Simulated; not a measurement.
# Au2Se8Cu2, PBEsol with spin-orbit coupling: a self-consistent calculation at fixed positions

Program: an electronic-structure code (development build), plane waves with its own PAW datasets. The cell is strained, with displaced atoms. It was generated, and needn't be a real material.

## Input

Lengths are in Å, energies in eV and positions fractional. Keys for the starting density, mixing and convergence are left out.

```yaml
crystal:
  lattice:
    - [4.342857, -0.020822, 0.049876]
    - [-0.035911, 7.411445, -0.032133]
    - [-0.379758, -0.032618, 7.846715]
  atoms:
    - { symbol: Au, position: [0.505206, 0.031767, 0.004048] }
    - { symbol: Au, position: [0.509503, 0.483618, 0.988781] }
    - { symbol: Se, position: [0.037726, 0.257827, 0.651021] }
    - { symbol: Se, position: [0.924229, 0.772619, 0.361272] }
    - { symbol: Se, position: [0.374799, 0.005964, 0.711689] }
    - { symbol: Se, position: [0.607143, 0.536669, 0.299842] }
    - { symbol: Se, position: [0.549228, 0.015869, 0.289728] }
    - { symbol: Se, position: [0.426917, 0.519096, 0.691729] }
    - { symbol: Cu, position: [0.973899, 0.227587, 0.326946] }
    - { symbol: Cu, position: [0.986937, 0.777984, 0.64551] }
    - { symbol: Se, position: [0.208509, 0.250891, 0.029924] }
    - { symbol: Se, position: [0.851103, 0.794932, 0.938388] }
kpoints:
  mp_grid: { grid: [4, 3, 3], shift: [0.0, 0.0, 0.5] }
magnetization:
  noncollinear: true
  spin_orbit: true
scf:
  occupations: { method: fermi_dirac }
hamiltonian:
  pseudopotentials: { kind: paw_fr }
  xc: pbesol
basis:
  ecutwfc: 420
```

## Result

- Free energy: -82658.3484 eV per cell, -6888.1957 eV per atom (its zero depends on the PAW datasets)
- Energy extrapolated to zero smearing: -82658.3310 eV per cell
- Valence electrons: 204
- k-points at the start of the run: 19
- Spin: spinor wavefunctions, with every site's spin moment under 0.01 μB

Electrons near each atom are the smooth valence density's integral over a sphere (radii in Å: Au 1.40, Se 1.40, Cu 1.40). The spheres may overlap, only waves up to 11 Å⁻¹ are summed, and the values aren't ionic charges.

| Atom | Electrons |
|---|---|
| Au 1 | 18.62 |
| Au 2 | 18.16 |
| Se 3 | 14.91 |
| Se 4 | 15.15 |
| Se 5 | 15.14 |
| Se 6 | 15.07 |
| Se 7 | 15.23 |
| Se 8 | 14.99 |
| Cu 9 | 18.37 |
| Cu 10 | 18.69 |
| Se 11 | 15.90 |
| Se 12 | 15.08 |

Long-wave Fourier components of the smooth valence density, as its integral over the cell times exp(-iG·r), in electrons:

| h k l | d, Å | Re | Im |
|---|---|---|---|
| 0 0 1 | 7.850 | 8.50 | 2.41 |
| 0 1 0 | 7.411 | 11.2 | -2.93 |
| 0 1 -1 | 5.412 | 15.7 | -8.61 |
| 0 1 1 | 5.366 | -12.0 | -12.2 |
| 1 0 0 | 4.340 | -4.90 | 3.31 |
| 0 0 2 | 3.925 | -12.3 | 2.76 |
| 1 0 -1 | 3.859 | -63.4 | -7.88 |
| 1 -1 0 | 3.761 | 37.3 | -7.92 |
| 1 0 1 | 3.740 | -10.2 | -1.16 |
| 1 1 0 | 3.729 | -21.0 | 1.88 |
| 0 2 0 | 3.705 | -3.76 | -1.80 |
| 0 1 -2 | 3.481 | 5.14 | -4.46 |
| 0 1 2 | 3.456 | -10.2 | 0.39 |
| 1 -1 -1 | 3.429 | 0.46 | -8.63 |

This state isn't known to be the ground state.
